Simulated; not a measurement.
# Gd2O4H2, PBE +U: a self-consistent calculation at fixed positions

Program: an electronic-structure code (development build), plane waves with its own PAW datasets. The cell is a known structure type with other elements put in, at an estimated volume. It was generated, and needn't be a real material.

## Input

Lengths are in Å, energies in eV and positions fractional. Keys for the starting density, mixing and convergence are left out.

```yaml
crystal:
  lattice:
    - [1.6927978, 2.93201175, 0.0]
    - [-3.3855956, 3.90934536, 5.0649477]
    - [1.6927978, 0.97733361, 5.0649477]
  symmetry: { detect: false, time_reversal: true }
  atoms:
    - { symbol: Gd, position: [0.0, 0.0, 0.0], spin: 7.0 }
    - { symbol: Gd, position: [0.5, 0.5, 0.5], spin: 7.0 }
    - { symbol: O, position: [0.08875, 0.30375, 0.51875] }
    - { symbol: O, position: [0.58875, 0.80375, 0.01875] }
    - { symbol: O, position: [0.3631, 0.2123, 0.0615] }
    - { symbol: O, position: [0.8631, 0.7123, 0.5615] }
    - { symbol: H, position: [0.26455, 0.24515, 0.22575] }
    - { symbol: H, position: [0.76455, 0.74515, 0.72575] }
kpoints:
  mp_grid: { grid: [6, 3, 4], shift: [0.5, 0.5, 0.0] }
magnetization:
  spin_polarized: true
scf:
  occupations: { method: fermi_dirac }
  lower_state_search: standard
hamiltonian:
  pseudopotentials: { kind: paw }
  xc: pbe
  hubbard:
    projectors: all-electron-ortho-atomic
    sites: [{ species: Gd, l: f, u_eff: 4.27 }]
basis:
  ecutwfc: 420
```

## Result

- Free energy: -20974.9384 eV per cell, -2621.8673 eV per atom (its zero depends on the PAW datasets)
- Energy extrapolated to zero smearing: -20974.9384 eV per cell
- Valence electrons: 62
- k-points at the start of the run: 36
- Spin: collinear
- Total spin moment of the cell: about 0.0 μB

Electrons near each atom are the smooth valence density's integral over a sphere (radii in Å: Gd 1.40, O 0.95, H 0.66). The spheres may overlap, only waves up to 11 Å⁻¹ are summed, and the values aren't ionic charges. The spin moments are the program's own, from other spheres that don't overlap.

| Atom | Electrons | Spin moment, μB |
|---|---|---|
| Gd 1 | 16.05 | 6.76 |
| Gd 2 | 16.05 | -6.76 |
| O 3 | 5.79 | 0.01 |
| O 4 | 5.79 | -0.01 |
| O 5 | 5.86 | 0.00 |
| O 6 | 5.86 | 0.00 |
| H 7 | 0.97 | 0.00 |
| H 8 | 0.97 | 0.00 |

Long-wave Fourier components of the smooth valence density, as its integral over the cell times exp(-iG·r), in electrons:

| h k l | d, Å | Re | Im |
|---|---|---|---|
| 0 1 1 | 5.065 | 30.4 | -1.33 |
| 1 1 0 | 2.879 | 4.34 | -1.51 |
| 0 2 0 | 2.879 | 4.34 | 1.51 |
| 1 0 1 | 2.879 | 4.34 | 1.51 |
| 0 1 -1 | 2.735 | 27.0 | 1.39 |
| 1 -1 0 | 2.735 | 27.0 | 1.39 |
| 1 2 1 | 2.735 | 27.0 | -1.39 |
| 0 2 2 | 2.533 | 6.05 | 9.08 |
| 1 0 -1 | 2.321 | 7.86 | -4.09 |
| 0 3 1 | 2.321 | 7.86 | 4.09 |
| 1 1 2 | 2.321 | 7.86 | 4.09 |
| 0 0 2 | 2.110 | 24.8 | -6.43 |
| 1 -2 -1 | 2.110 | 24.8 | 6.43 |
| 1 3 2 | 2.110 | 24.8 | -6.43 |

This state isn't known to be the ground state.
